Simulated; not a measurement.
# Pu2B2, r2SCAN: a self-consistent calculation at fixed positions

Program: an electronic-structure code (development build), plane waves with its own PAW datasets. The cell matches entry 1511305 of the Crystallography Open Database, at 1.008 times its volume per atom.

## Input

Lengths are in Å, energies in eV and positions fractional. Keys for the starting density, mixing and convergence are left out.

```yaml
crystal:
  lattice:
    - [2.4593123, 2.4593123, 4.91862461]
    - [4.91862461, 2.4593123, 2.4593123]
    - [2.4593123, 4.91862461, 2.4593123]
  atoms:
    - { symbol: Pu, position: [0.25, 0.25, 0.25] }
    - { symbol: Pu, position: [0.75, 0.75, 0.75] }
    - { symbol: B, position: [0.0, 0.0, 0.0] }
    - { symbol: B, position: [0.5, 0.5, 0.5] }
kpoints:
  mp_grid: { grid: [6, 6, 6], shift: [0.0, 0.0, 0.0] }
magnetization:
  spin_polarized: true
scf:
  occupations: { method: fermi_dirac }
hamiltonian:
  pseudopotentials: { kind: paw }
  xc: r2scan
basis:
  ecutwfc: 500
```

## Result

- Free energy: -30467.9526 eV per cell, -7616.9881 eV per atom (its zero depends on the PAW datasets)
- Energy extrapolated to zero smearing: -30467.8557 eV per cell
- Valence electrons: 38
- k-points at the start of the run: 112 (the crystal's symmetry wasn't imposed)
- Spin: collinear
- Total spin moment of the cell: about 0.0 μB

Electrons near each atom are the smooth valence density's integral over a sphere (radii in Å: Pu 1.40, B 1.15). The spheres may overlap, only waves up to 11 Å⁻¹ are summed, and the values aren't ionic charges. The spin moments are the program's own, from other spheres that don't overlap.

| Atom | Electrons | Spin moment, μB |
|---|---|---|
| Pu 1 | 13.57 | -3.89 |
| Pu 2 | 13.57 | 3.89 |
| B 3 | 3.04 | 0.00 |
| B 4 | 3.04 | 0.00 |

Long-wave Fourier components of the smooth valence density, as the integral over the cell of the density times exp(-iG·r), in electrons:

| h k l | d, Å | Re | Im |
|---|---|---|---|
| 0 1 1 | 2.840 | -11.0 | 0.00 |
| 1 0 1 | 2.840 | -11.0 | 0.00 |
| 1 1 0 | 2.840 | -11.0 | 0.00 |
| 2 2 2 | 2.840 | -11.0 | 0.00 |
| 1 1 2 | 2.459 | 12.7 | 0.00 |
| 1 2 1 | 2.459 | 12.7 | 0.00 |
| 2 1 1 | 2.459 | 12.7 | 0.00 |
| 0 1 -1 | 1.739 | 4.75 | 0.00 |
| 1 0 -1 | 1.739 | 4.67 | 0.00 |
| 1 -1 0 | 1.739 | 4.67 | 0.00 |
| 3 2 3 | 1.739 | 4.68 | 0.00 |
| 2 3 3 | 1.739 | 4.69 | 0.00 |
| 3 3 2 | 1.739 | 4.68 | 0.00 |
| 0 0 2 | 1.483 | -2.00 | 0.00 |

This state isn't known to be the ground state. An open f shell has many self-consistent states, and a run often ends in a higher one.
